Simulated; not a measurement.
# Rb3VO8C, LDA +U: a self-consistent calculation at fixed positions

Program: an electronic-structure code (development build), plane waves with its own PAW datasets. The cell is a slab in vacuum. It was generated, and needn't be a real material.

## Input

Lengths are in Å, energies in eV and positions fractional. Keys for the starting density, mixing and convergence are left out.

```yaml
crystal:
  lattice:
    - [7.370526, 0.0, 0.0]
    - [0.394667, -7.391654, 0.0]
    - [0.0, 0.0, 13.587667]
  atoms:
    - { symbol: Rb, position: [0.165887, 0.596647, 0.263392] }
    - { symbol: Rb, position: [0.603617, 0.155208, 0.261347] }
    - { symbol: Rb, position: [0.037701, 0.048701, 0.084591] }
    - { symbol: V, position: [0.495259, 0.488927, 0.050926] }
    - { symbol: O, position: [0.348467, 0.341024, 0.089206] }
    - { symbol: O, position: [0.238702, 0.996999, 0.292545] }
    - { symbol: O, position: [0.979145, 0.235704, 0.282483] }
    - { symbol: O, position: [0.57113, 0.569027, 0.183452] }
    - { symbol: O, position: [0.778826, 0.778156, 0.221028] }
    - { symbol: O, position: [0.708164, 0.709445, 0.070084] }
    - { symbol: O, position: [0.712588, 0.319791, 0.042242] }
    - { symbol: O, position: [0.325366, 0.719354, 0.047906] }
    - { symbol: C, position: [0.694933, 0.687869, 0.158309] }
  symmetry: { detect: false, time_reversal: true }
kpoints:
  mp_grid: { grid: [3, 3, 1], shift: [0.5, 0.0, 0.0] }
magnetization:
  spin_polarized: true
scf:
  occupations: { method: gaussian, width: 0.0819 }
  lower_state_search: "off"
hamiltonian:
  pseudopotentials: { kind: paw }
  xc: lda
  hubbard:
    projectors: all-electron-ortho-atomic
    sites: [{ species: V, l: d, u_eff: 5.06 }]
basis:
  ecutwfc: 420
```

## Result

- Free energy: -17042.3427 eV per cell, -1310.9494 eV per atom (its zero depends on the PAW datasets)
- Energy extrapolated to zero smearing: -17042.3189 eV per cell
- Valence electrons: 92
- k-points at the start of the run: 5
- Spin: collinear
- Total spin moment of the cell: about 4.0 μB

Electrons near each atom are the smooth valence density's integral over a sphere (radii in Å: Rb 1.40, V 1.40, O 0.95, C 1.06). The spheres may overlap, only waves up to 11 Å⁻¹ are summed, and the values aren't ionic charges. The spin moments are the program's own, from other spheres that don't overlap.

| Atom | Electrons | Spin moment, μB |
|---|---|---|
| Rb 1 | 7.41 | 0.00 |
| Rb 2 | 7.42 | 0.01 |
| Rb 3 | 7.41 | 0.00 |
| V 4 | 13.06 | -0.70 |
| O 5 | 5.60 | 0.25 |
| O 6 | 5.17 | 1.36 |
| O 7 | 5.18 | 1.33 |
| O 8 | 5.86 | 0.03 |
| O 9 | 5.89 | 0.05 |
| O 10 | 5.99 | 0.07 |
| O 11 | 5.37 | 0.68 |
| O 12 | 5.33 | 0.80 |
| C 13 | 6.17 | 0.00 |

Eigenvalues of the Hubbard occupation matrices (spin up; spin down):

- V 4 3d: 0.10 0.16 0.20 0.24 0.33; 0.30 0.36 0.37 0.43 0.73

Long-wave Fourier components of the smooth valence density, as its integral over the cell times exp(-iG·r), in electrons:

| h k l | d, Å | Re | Im |
|---|---|---|---|
| 0 0 1 | 13.588 | 42.7 | -60.4 |
| 0 1 0 | 7.392 | -13.6 | 1.87 |
| 1 0 0 | 7.360 | -14.4 | 3.83 |
| 0 0 2 | 6.794 | -6.85 | -31.1 |
| 0 1 1 | 6.493 | -14.4 | 7.47 |
| 0 1 -1 | 6.493 | -17.9 | -0.35 |
| 1 0 1 | 6.472 | -13.6 | 9.39 |
| 1 0 -1 | 6.472 | -19.0 | 0.81 |
| 1 1 0 | 5.360 | 18.9 | -4.74 |
| 1 -1 0 | 5.082 | 21.3 | 0.21 |
| 0 1 2 | 5.002 | -4.35 | 12.3 |
| 0 1 -2 | 5.002 | -17.6 | -14.7 |
| 1 0 2 | 4.992 | -3.87 | 12.2 |
| 1 0 -2 | 4.992 | -18.9 | -14.4 |

This state isn't known to be the ground state.
